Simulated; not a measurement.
# HSnRuCaLi4Au2Tl2, PBE: a self-consistent calculation at fixed positions

Program: an electronic-structure code (development build), plane waves with its own PAW datasets. The cell is a stack of two films. It was generated, and needn't be a real material.

## Input

Lengths are in Å, energies in eV and positions fractional. Keys for the starting density, mixing and convergence are left out.

```yaml
crystal:
  lattice:
    - [4.519586, -0.125643, -0.026236]
    - [2.368601, -3.82959, 0.022079]
    - [-0.07632, -0.118228, 13.12135]
  atoms:
    - { symbol: H, position: [0.304039, 0.816815, 0.053294] }
    - { symbol: Sn, position: [0.980727, 0.488293, 0.238099] }
    - { symbol: Ru, position: [0.300521, 0.81833, 0.291225] }
    - { symbol: Ca, position: [0.599897, 0.172435, 0.071218] }
    - { symbol: Li, position: [0.361495, 0.351473, 0.553241] }
    - { symbol: Li, position: [0.706144, 0.704138, 0.866086] }
    - { symbol: Au, position: [0.711633, 0.69172, 0.390941] }
    - { symbol: Au, position: [0.020495, 0.025202, 0.71213] }
    - { symbol: Li, position: [0.687168, 0.684807, 0.622732] }
    - { symbol: Li, position: [0.020368, 0.021972, 0.93582] }
    - { symbol: Tl, position: [0.026814, 0.033931, 0.478156] }
    - { symbol: Tl, position: [0.347677, 0.363844, 0.778468] }
kpoints:
  mp_grid: { grid: [5, 5, 2], shift: [0.5, 0.0, 0.5] }
magnetization:
  spin_polarized: false
scf:
  occupations: { method: fermi_dirac, width: 0.0165 }
  lower_state_search: "off"
hamiltonian:
  pseudopotentials: { kind: paw }
  xc: pbe
basis:
  ecutwfc: 420
```

## Result

- Free energy: -63737.1950 eV per cell, -5311.4329 eV per atom (its zero depends on the PAW datasets)
- Energy extrapolated to zero smearing: -63737.1923 eV per cell
- Valence electrons: 117
- k-points at the start of the run: 25
- Spin: not polarised

Electrons near each atom are the smooth valence density's integral over a sphere (radii in Å: H 0.66, Sn 1.40, Ru 1.40, Ca 1.40, Li 1.40, Au 1.40, Tl 1.40). The spheres may overlap, only waves up to 11 Å⁻¹ are summed, and the values aren't ionic charges.

| Atom | Electrons |
|---|---|
| H 1 | 0.60 |
| Sn 2 | 12.70 |
| Ru 3 | 15.81 |
| Ca 4 | 8.39 |
| Li 5 | 2.72 |
| Li 6 | 2.70 |
| Au 7 | 18.70 |
| Au 8 | 17.93 |
| Li 9 | 2.72 |
| Li 10 | 2.76 |
| Tl 11 | 11.49 |
| Tl 12 | 11.48 |

Long-wave Fourier components of the smooth valence density, as its integral over the cell times exp(-iG·r), in electrons:

| h k l | d, Å | Re | Im |
|---|---|---|---|
| 0 0 1 | 13.119 | -22.4 | -9.88 |
| 0 0 2 | 6.559 | -26.4 | 14.1 |
| 0 0 3 | 4.373 | 11.1 | -18.0 |
| 1 1 0 | 3.971 | 6.85 | -11.9 |
| 1 1 -1 | 3.802 | 13.3 | 0.75 |
| 1 1 1 | 3.800 | -17.1 | 32.9 |
| 1 0 0 | 3.777 | 13.7 | -1.51 |
| 0 1 0 | 3.762 | 9.44 | 9.15 |
| 1 0 -1 | 3.649 | -16.2 | -8.16 |
| 0 1 1 | 3.634 | 16.8 | -1.94 |
| 1 0 1 | 3.611 | -3.28 | 2.12 |
| 0 1 -1 | 3.598 | -24.7 | -26.7 |
| 1 1 -2 | 3.399 | -12.9 | 13.8 |
| 1 1 2 | 3.396 | 12.1 | -4.67 |

This state isn't known to be the ground state.
